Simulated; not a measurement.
# Eu2P4Mn4, PBE: a self-consistent calculation at fixed positions

Program: an electronic-structure code (development build), plane waves with its own PAW datasets. The cell is strained, with displaced atoms. It was generated, and needn't be a real material.

## Input

Lengths are in Å, energies in eV and positions fractional. Keys for the starting density, mixing and convergence are left out.

```yaml
crystal:
  lattice:
    - [6.03816, 3.598676, -0.039015]
    - [-1.986377, 3.553048, -0.022309]
    - [2.01171, 3.523939, 6.85754]
  atoms:
    - { symbol: Eu, position: [0.001126, 0.998606, 0.996765] }
    - { symbol: Eu, position: [0.502076, 0.502132, 0.00067] }
    - { symbol: P, position: [0.032522, 0.361517, 0.263805] }
    - { symbol: P, position: [0.537223, 0.862571, 0.266209] }
    - { symbol: P, position: [0.466638, 0.123728, 0.736755] }
    - { symbol: P, position: [0.961986, 0.629429, 0.741021] }
    - { symbol: Mn, position: [0.352508, 0.690509, 0.622822] }
    - { symbol: Mn, position: [0.855135, 0.187677, 0.622501] }
    - { symbol: Mn, position: [0.141523, 0.832207, 0.379807] }
    - { symbol: Mn, position: [0.638239, 0.306779, 0.379923] }
kpoints:
  mp_grid: { grid: [3, 5, 3], shift: [0.5, 0.0, 0.5] }
magnetization:
  spin_polarized: false
scf:
  occupations: { method: fermi_dirac }
  lower_state_search: "off"
hamiltonian:
  pseudopotentials: { kind: paw }
  xc: pbe
basis:
  ecutwfc: 420
```

## Result

- Free energy: -36142.4362 eV per cell, -3614.2436 eV per atom (its zero depends on the PAW datasets)
- Energy extrapolated to zero smearing: -36141.3703 eV per cell
- Valence electrons: 114
- k-points at the start of the run: 23
- Spin: not polarised

Electrons near each atom are the smooth valence density's integral over a sphere (radii in Å: Eu 1.40, P 1.39, Mn 1.40). The spheres may overlap, only waves up to 11 Å⁻¹ are summed, and the values aren't ionic charges.

| Atom | Electrons |
|---|---|
| Eu 1 | 14.72 |
| Eu 2 | 14.72 |
| P 3 | 4.62 |
| P 4 | 4.64 |
| P 5 | 4.63 |
| P 6 | 4.63 |
| Mn 7 | 14.37 |
| Mn 8 | 14.37 |
| Mn 9 | 14.36 |
| Mn 10 | 14.39 |

Long-wave Fourier components of the smooth valence density, as its integral over the cell times exp(-iG·r), in electrons:

| h k l | d, Å | Re | Im |
|---|---|---|---|
| 0 0 1 | 6.888 | -11.7 | 0.58 |
| 1 0 0 | 6.287 | -0.03 | 0.00 |
| 1 0 1 | 6.232 | 0.17 | 0.85 |
| 0 1 0 | 3.914 | 2.03 | -0.41 |
| 0 1 1 | 3.891 | -2.21 | 0.12 |
| 1 0 -1 | 3.863 | 0.15 | -0.23 |
| 1 0 2 | 3.825 | -0.05 | 0.25 |
| 1 1 1 | 3.564 | -6.55 | 0.21 |
| 2 0 1 | 3.513 | -6.13 | -0.96 |
| 1 -1 0 | 3.480 | -4.11 | -0.96 |
| 0 0 2 | 3.444 | 14.4 | 0.55 |
| 1 1 0 | 3.185 | 55.0 | -0.84 |
| 1 1 2 | 3.146 | 17.8 | 0.30 |
| 2 0 0 | 3.143 | 17.3 | -0.75 |

This state isn't known to be the ground state.
